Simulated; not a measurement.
# Ba2Zn2B2F2, PBE: a self-consistent calculation at fixed positions

Program: an electronic-structure code (development build), plane waves with its own PAW datasets. The cell is a known structure type with other elements put in, then strained and with its atoms displaced. It was generated, and needn't be a real material.

## Input

Lengths are in Å, energies in eV and positions fractional. Keys for the starting density, mixing and convergence are left out.

```yaml
crystal:
  lattice:
    - [3.935291, -0.130635, 0.004382]
    - [-0.130635, 4.037666, -0.078088]
    - [0.00997, -0.177684, 8.8646]
  atoms:
    - { symbol: Ba, position: [0.227289, 0.251927, 0.327989] }
    - { symbol: Ba, position: [0.736158, 0.753601, 0.667995] }
    - { symbol: Zn, position: [0.266035, 0.768135, 0.957165] }
    - { symbol: Zn, position: [0.652077, 0.24121, 0.98156] }
    - { symbol: B, position: [0.798268, 0.74132, 0.17496] }
    - { symbol: B, position: [0.219672, 0.22098, 0.821821] }
    - { symbol: F, position: [0.279245, 0.699528, 0.492418] }
    - { symbol: F, position: [0.730149, 0.288304, 0.496209] }
kpoints:
  mp_grid: { grid: [5, 5, 2], shift: [0.5, 0.0, 0.0] }
magnetization:
  spin_polarized: false
scf:
  occupations: { method: methfessel_paxton, width: 0.0131 }
  lower_state_search: "off"
hamiltonian:
  pseudopotentials: { kind: paw }
  xc: pbe
basis:
  ecutwfc: 420
```

## Result

- Free energy: -20466.1964 eV per cell, -2558.2746 eV per atom (its zero depends on the PAW datasets)
- Energy extrapolated to zero smearing: -20466.1964 eV per cell
- Valence electrons: 64
- k-points at the start of the run: 26
- Spin: not polarised

Electrons near each atom are the smooth valence density's integral over a sphere (radii in Å: Ba 1.40, Zn 1.40, B 1.15, F 0.96). The spheres may overlap, only waves up to 11 Å⁻¹ are summed, and the values aren't ionic charges.

| Atom | Electrons |
|---|---|
| Ba 1 | 7.51 |
| Ba 2 | 7.51 |
| Zn 3 | 11.32 |
| Zn 4 | 11.30 |
| B 5 | 2.20 |
| B 6 | 2.45 |
| F 7 | 6.77 |
| F 8 | 6.76 |

Long-wave Fourier components of the smooth valence density, as its integral over the cell times exp(-iG·r), in electrons:

| h k l | d, Å | Re | Im |
|---|---|---|---|
| 0 0 1 | 8.860 | 2.82 | 3.81 |
| 0 0 2 | 4.430 | 22.0 | 8.14 |
| 0 1 0 | 4.029 | -1.46 | -0.21 |
| 1 0 0 | 3.929 | -7.14 | -1.73 |
| 0 1 -1 | 3.723 | 11.5 | -1.27 |
| 0 1 1 | 3.614 | -1.40 | 0.69 |
| 1 0 1 | 3.592 | -7.71 | -3.44 |
| 1 0 -1 | 3.591 | -0.48 | 0.29 |
| 0 1 -2 | 3.041 | -7.38 | -1.50 |
| 0 0 3 | 2.953 | 6.80 | 7.86 |
| 1 0 2 | 2.940 | 2.82 | -1.39 |
| 1 0 -2 | 2.939 | -18.1 | 0.97 |
| 0 1 2 | 2.924 | 3.08 | -0.39 |
| 1 -1 0 | 2.910 | -16.3 | -3.38 |

This state isn't known to be the ground state.
